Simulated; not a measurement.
# Rb4Mn2Na2O8, a composed functional +U: a self-consistent calculation at fixed positions

Program: an electronic-structure code (development build), plane waves with its own PAW datasets. The cell matches entry 2206577 of the Crystallography Open Database, at 1.031 times its volume per atom.

## Input

Lengths are in Å, energies in eV and positions fractional. Keys for the starting density, mixing and convergence are left out.

```yaml
crystal:
  lattice:
    - [5.96764295, 0.0, 0.0]
    - [0.0, 6.04269557, 0.0]
    - [-0.31108958, 0.0, 8.02480195]
  atoms:
    - { symbol: Rb, position: [0.29985, 0.25, 0.50484] }
    - { symbol: Rb, position: [0.70015, 0.75, 0.49516] }
    - { symbol: Rb, position: [0.85438, 0.25, 0.82005] }
    - { symbol: Rb, position: [0.14562, 0.75, 0.17995] }
    - { symbol: Mn, position: [0.78706, 0.25, 0.25549] }
    - { symbol: Mn, position: [0.21294, 0.75, 0.74451] }
    - { symbol: Na, position: [0.3668, 0.25, 0.0259] }
    - { symbol: Na, position: [0.6332, 0.75, 0.9741] }
    - { symbol: O, position: [0.7983, 0.25, 0.4681] }
    - { symbol: O, position: [0.2017, 0.75, 0.5319] }
    - { symbol: O, position: [0.0524, 0.25, 0.1793] }
    - { symbol: O, position: [0.9476, 0.75, 0.8207] }
    - { symbol: O, position: [0.6402, 0.0223, 0.1813] }
    - { symbol: O, position: [0.3598, 0.5223, 0.8187] }
    - { symbol: O, position: [0.3598, 0.9777, 0.8187] }
    - { symbol: O, position: [0.6402, 0.4777, 0.1813] }
kpoints:
  mp_grid: { grid: [3, 3, 3], shift: [0.0, 0.5, 0.5] }
magnetization:
  spin_polarized: true
scf:
  occupations: { method: fermi_dirac }
hamiltonian:
  pseudopotentials: { kind: paw }
  xc:
    exchange: { pbe: { weight: 1.0, kappa: 1.112, mu: 0.1528 } }
    correlation: pbesol
  hubbard:
    projectors: all-electron-ortho-atomic
    sites:
      - { species: Mn, l: d, u_eff: 5.43 }
      - { species: O, l: p, u_eff: 3.29 }
basis:
  ecutwfc: 420
```

## Result

- Free energy: -28169.9904 eV per cell, -1760.6244 eV per atom (its zero depends on the PAW datasets)
- Energy extrapolated to zero smearing: -28169.9904 eV per cell
- Valence electrons: 132
- k-points at the start of the run: 10
- Spin: collinear
- Total spin moment of the cell: about 4.0 μB

Electrons near each atom are the smooth valence density's integral over a sphere (radii in Å: Rb 1.40, Mn 1.40, Na 1.40, O 0.95). The spheres may overlap, only waves up to 11 Å⁻¹ are summed, and the values aren't ionic charges. The spin moments are the program's own, from other spheres that don't overlap.

| Atom | Electrons | Spin moment, μB |
|---|---|---|
| Rb 1 | 7.47 | 0.00 |
| Rb 2 | 7.47 | 0.00 |
| Rb 3 | 7.46 | 0.00 |
| Rb 4 | 7.46 | 0.00 |
| Mn 5 | 16.79 | 2.13 |
| Mn 6 | 16.79 | 2.13 |
| Na 7 | 8.41 | 0.00 |
| Na 8 | 8.41 | 0.00 |
| O 9 | 5.68 | -0.13 |
| O 10 | 5.68 | -0.13 |
| O 11 | 5.69 | -0.12 |
| O 12 | 5.69 | -0.12 |
| O 13 | 5.68 | -0.13 |
| O 14 | 5.68 | -0.13 |
| O 15 | 5.68 | -0.13 |
| O 16 | 5.68 | -0.13 |

Long-wave Fourier components of the smooth valence density, as its integral over the cell times exp(-iG·r), in electrons:

| h k l | d, Å | Re | Im |
|---|---|---|---|
| 0 0 1 | 8.025 | 10.0 | 0.00 |
| 1 0 0 | 5.963 | -0.80 | 0.00 |
| 1 0 -1 | 4.878 | -35.9 | 0.00 |
| 0 1 1 | 4.827 | -30.6 | 0.00 |
| 0 1 -1 | 4.827 | 30.6 | 0.00 |
| 1 0 1 | 4.700 | 20.1 | 0.00 |
| 1 1 0 | 4.244 | 19.1 | 0.00 |
| 1 -1 0 | 4.244 | -19.1 | 0.00 |
| 0 0 2 | 4.012 | -15.7 | 0.00 |
| 1 1 -1 | 3.795 | -2.06 | 0.00 |
| 1 -1 -1 | 3.795 | 2.06 | 0.00 |
| 1 1 1 | 3.710 | -13.5 | 0.00 |
| 1 -1 1 | 3.710 | 13.5 | 0.00 |
| 1 0 -2 | 3.390 | -9.73 | 0.00 |

This state isn't known to be the ground state.
